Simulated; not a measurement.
# Zn4Ga2O10, PBE: a self-consistent calculation at fixed positions

Program: an electronic-structure code (development build), plane waves with its own PAW datasets. The cell is a known structure type with other elements put in, at an estimated volume. It was generated, and needn't be a real material.

## Input

Lengths are in Å, energies in eV and positions fractional. Keys for the starting density, mixing and convergence are left out.

```yaml
crystal:
  lattice:
    - [0.0, 0.0, 5.148961]
    - [4.185685, -5.448294, 2.57448]
    - [4.185685, 5.448294, -2.57448]
  atoms:
    - { symbol: Zn, position: [0.8804, 0.36646, 0.04886] }
    - { symbol: Zn, position: [0.198, 0.63354, 0.95114] }
    - { symbol: Zn, position: [0.8804, 0.95114, 0.63354] }
    - { symbol: Zn, position: [0.198, 0.04886, 0.36646] }
    - { symbol: Ga, position: [0.3872, 0.1442, 0.8558] }
    - { symbol: Ga, position: [0.6756, 0.8558, 0.1442] }
    - { symbol: O, position: [0.198, 0.3681, 0.9581] }
    - { symbol: O, position: [0.608, 0.6319, 0.0419] }
    - { symbol: O, position: [0.198, 0.0419, 0.6319] }
    - { symbol: O, position: [0.608, 0.9581, 0.3681] }
    - { symbol: O, position: [0.6888, 0.1593, 0.8407] }
    - { symbol: O, position: [0.0074, 0.8407, 0.1593] }
    - { symbol: O, position: [0.997, 0.314, 0.314] }
    - { symbol: O, position: [0.997, 0.686, 0.686] }
    - { symbol: O, position: [0.437, 0.0, 0.0] }
    - { symbol: O, position: [0.514, 0.5, 0.5] }
kpoints:
  mp_grid: { grid: [4, 3, 3], shift: [0.5, 0.5, 0.5] }
magnetization:
  spin_polarized: false
scf:
  occupations: { method: gaussian, width: 0.1546 }
  lower_state_search: "off"
hamiltonian:
  pseudopotentials: { kind: paw }
  xc: pbe
basis:
  ecutwfc: 420
```

## Result

- Free energy: -26497.9518 eV per cell, -1656.1220 eV per atom (its zero depends on the PAW datasets)
- Energy extrapolated to zero smearing: -26497.7959 eV per cell
- Valence electrons: 134
- k-points at the start of the run: 12
- Spin: not polarised

Electrons near each atom are the smooth valence density's integral over a sphere (radii in Å: Zn 1.40, Ga 1.40, O 0.95). The spheres may overlap, only waves up to 11 Å⁻¹ are summed, and the values aren't ionic charges.

| Atom | Electrons |
|---|---|
| Zn 1 | 11.67 |
| Zn 2 | 11.67 |
| Zn 3 | 11.67 |
| Zn 4 | 11.67 |
| Ga 5 | 15.80 |
| Ga 6 | 15.80 |
| O 7 | 5.79 |
| O 8 | 5.79 |
| O 9 | 5.79 |
| O 10 | 5.79 |
| O 11 | 5.79 |
| O 12 | 5.79 |
| O 13 | 5.39 |
| O 14 | 5.39 |
| O 15 | 5.94 |
| O 16 | 5.05 |

Long-wave Fourier components of the smooth valence density, as its integral over the cell times exp(-iG·r), in electrons:

| h k l | d, Å | Re | Im |
|---|---|---|---|
| 0 0 1 | 6.638 | 25.6 | 0.00 |
| 0 1 0 | 6.638 | 25.6 | 0.00 |
| 0 1 -1 | 5.448 | -23.8 | 0.00 |
| 1 0 0 | 4.655 | 6.78 | -2.79 |
| 1 1 -1 | 4.655 | 6.78 | -2.79 |
| 1 0 -1 | 4.386 | -17.4 | 1.33 |
| 1 1 0 | 4.386 | -17.4 | 1.33 |
| 0 1 1 | 4.186 | -8.38 | 0.00 |
| 1 0 1 | 3.416 | 1.72 | -0.70 |
| 1 1 -2 | 3.416 | 1.72 | -0.70 |
| 1 -1 0 | 3.416 | 1.72 | -0.70 |
| 1 2 -1 | 3.416 | 1.72 | -0.70 |
| 0 1 -2 | 3.332 | -46.6 | 0.00 |
| 0 2 -1 | 3.332 | -46.6 | 0.00 |

This state isn't known to be the ground state.
